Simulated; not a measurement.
# Tb2S4Cs2, PBE: a self-consistent calculation at fixed positions

Program: an electronic-structure code (development build), plane waves with its own PAW datasets. The cell is a known structure type with other elements put in, at an estimated volume. It was generated, and needn't be a real material.

## Input

Lengths are in Å, energies in eV and positions fractional. Keys for the starting density, mixing and convergence are left out.

```yaml
crystal:
  lattice:
    - [0.0, 7.07880989, 0.0]
    - [4.08695691, 0.0, 0.0]
    - [-2.04347846, 1.17979867, 7.63767107]
  atoms:
    - { symbol: Tb, position: [0.25, 0.25, 0.5] }
    - { symbol: Tb, position: [0.75, 0.75, 0.5] }
    - { symbol: S, position: [0.38425, 0.84725, 0.6945] }
    - { symbol: S, position: [0.88425, 0.34725, 0.6945] }
    - { symbol: S, position: [0.11575, 0.65275, 0.3055] }
    - { symbol: S, position: [0.61575, 0.15275, 0.3055] }
    - { symbol: Cs, position: [0.0, 0.0, 0.0] }
    - { symbol: Cs, position: [0.5, 0.5, 0.0] }
kpoints:
  mp_grid: { grid: [3, 5, 3], shift: [0.0, 0.5, 0.0] }
magnetization:
  spin_polarized: true
scf:
  occupations: { method: fermi_dirac }
hamiltonian:
  pseudopotentials: { kind: paw }
  xc: pbe
basis:
  ecutwfc: 420
```

## Result

- Free energy: -34851.6139 eV per cell, -4356.4517 eV per atom (its zero depends on the PAW datasets)
- Energy extrapolated to zero smearing: -34851.5125 eV per cell
- Valence electrons: 80
- k-points at the start of the run: 23 (the crystal's symmetry wasn't imposed)
- Spin: collinear
- Total spin moment of the cell: about 0.0 μB

Electrons near each atom are the smooth valence density's integral over a sphere (radii in Å: Tb 1.40, S 1.32, Cs 1.40). The spheres may overlap, only waves up to 11 Å⁻¹ are summed, and the values aren't ionic charges. The spin moments are the program's own, from other spheres that don't overlap.

| Atom | Electrons | Spin moment, μB |
|---|---|---|
| Tb 1 | 16.68 | -5.86 |
| Tb 2 | 16.68 | 5.86 |
| S 3 | 5.39 | -0.01 |
| S 4 | 5.39 | 0.01 |
| S 5 | 5.39 | -0.01 |
| S 6 | 5.39 | 0.01 |
| Cs 7 | 6.74 | 0.00 |
| Cs 8 | 6.74 | 0.00 |

Long-wave Fourier components of the smooth valence density, as its integral over the cell times exp(-iG·r), in electrons:

| h k l | d, Å | Re | Im |
|---|---|---|---|
| 0 0 1 | 7.638 | -27.0 | 0.00 |
| 0 0 2 | 3.819 | 24.2 | 0.00 |
| 1 -1 1 | 3.498 | -16.0 | 0.00 |
| 1 1 0 | 3.498 | -16.0 | 0.00 |
| 2 0 0 | 3.498 | -16.0 | 0.00 |
| 1 1 -1 | 3.382 | 19.8 | 0.00 |
| 1 -1 0 | 3.382 | 19.8 | 0.00 |
| 2 0 1 | 3.382 | 19.8 | 0.00 |
| 1 -1 2 | 3.011 | 38.9 | 0.00 |
| 1 1 1 | 3.011 | 38.9 | 0.00 |
| 2 0 -1 | 3.011 | 38.9 | 0.00 |
| 1 1 -2 | 2.801 | -11.5 | 0.00 |
| 1 -1 -1 | 2.801 | -11.5 | 0.00 |
| 2 0 2 | 2.801 | -11.5 | 0.00 |

This state isn't known to be the ground state. An open f shell has many self-consistent states, and a run often ends in a higher one.
